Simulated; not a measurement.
# Bi4O4I4, r2SCAN: a self-consistent calculation at fixed positions

Program: an electronic-structure code (development build), plane waves with its own PAW datasets. The cell is a slab in vacuum. It was generated, and needn't be a real material.

## Input

Lengths are in Å, energies in eV and positions fractional. Keys for the starting density, mixing and convergence are left out.

```yaml
crystal:
  lattice:
    - [5.713371, 0.0, 0.0]
    - [0.006436, 9.271802, 0.0]
    - [0.0, 0.0, 21.3502849]
  atoms:
    - { symbol: Bi, position: [0.374646, 0.11787, 0.4099388] }
    - { symbol: Bi, position: [0.884499, 0.161514, 0.54007642] }
    - { symbol: Bi, position: [0.871175, 0.856074, 0.41110026] }
    - { symbol: Bi, position: [0.356324, 0.87295, 0.54076018] }
    - { symbol: O, position: [0.165266, 0.962442, 0.45191678] }
    - { symbol: O, position: [0.62561, 0.006598, 0.59301928] }
    - { symbol: O, position: [0.590702, 0.998754, 0.4761494] }
    - { symbol: O, position: [0.133876, 0.994795, 0.60187885] }
    - { symbol: I, position: [0.381106, 0.672148, 0.39812115] }
    - { symbol: I, position: [0.877583, 0.645133, 0.52872337] }
    - { symbol: I, position: [0.904503, 0.317493, 0.4032154] }
    - { symbol: I, position: [0.387115, 0.32482, 0.53504468] }
kpoints:
  mp_grid: { grid: [3, 2, 1], shift: [0.0, 0.5, 0.0] }
magnetization:
  spin_polarized: false
scf:
  occupations: { method: fermi_dirac }
  lower_state_search: "off"
hamiltonian:
  pseudopotentials: { kind: paw }
  xc: r2scan
efield:
  axis: 3
  dipole_correction: true
  amplitude: -0.037
basis:
  ecutwfc: 500
```

## Result

- Free energy: -82025.5423 eV per cell, -6835.4619 eV per atom (its zero depends on the PAW datasets)
- Energy extrapolated to zero smearing: -82025.4862 eV per cell
- Valence electrons: 152
- k-points at the start of the run: 3
- Spin: not polarised

Electrons near each atom are the smooth valence density's integral over a sphere (radii in Å: Bi 1.40, O 0.95, I 1.40). The spheres may overlap, only waves up to 11 Å⁻¹ are summed, and the values aren't ionic charges.

| Atom | Electrons |
|---|---|
| Bi 1 | 12.73 |
| Bi 2 | 12.47 |
| Bi 3 | 12.59 |
| Bi 4 | 12.71 |
| O 5 | 5.74 |
| O 6 | 5.46 |
| O 7 | 5.64 |
| O 8 | 5.47 |
| I 9 | 15.08 |
| I 10 | 15.05 |
| I 11 | 15.08 |
| I 12 | 15.06 |

Long-wave Fourier components of the smooth valence density, as its integral over the cell times exp(-iG·r), in electrons:

| h k l | d, Å | Re | Im |
|---|---|---|---|
| 0 0 1 | 21.350 | -135 | -16.9 |
| 0 0 2 | 10.675 | 91.1 | 23.7 |
| 0 1 0 | 9.272 | 27.6 | -0.88 |
| 0 1 1 | 8.505 | -21.9 | 4.91 |
| 0 1 -1 | 8.505 | -26.9 | -2.65 |
| 0 0 3 | 7.117 | -37.4 | -15.8 |
| 0 1 2 | 7.000 | 11.8 | -6.41 |
| 0 1 -2 | 7.000 | 20.2 | 3.17 |
| 1 0 0 | 5.713 | -0.14 | -4.36 |
| 0 1 3 | 5.645 | -0.42 | 3.59 |
| 0 1 -3 | 5.645 | -9.68 | -0.01 |
| 1 0 1 | 5.519 | -1.00 | 2.80 |
| 1 0 -1 | 5.519 | 1.41 | 3.91 |
| 0 0 4 | 5.338 | -7.25 | -3.47 |

This state isn't known to be the ground state.
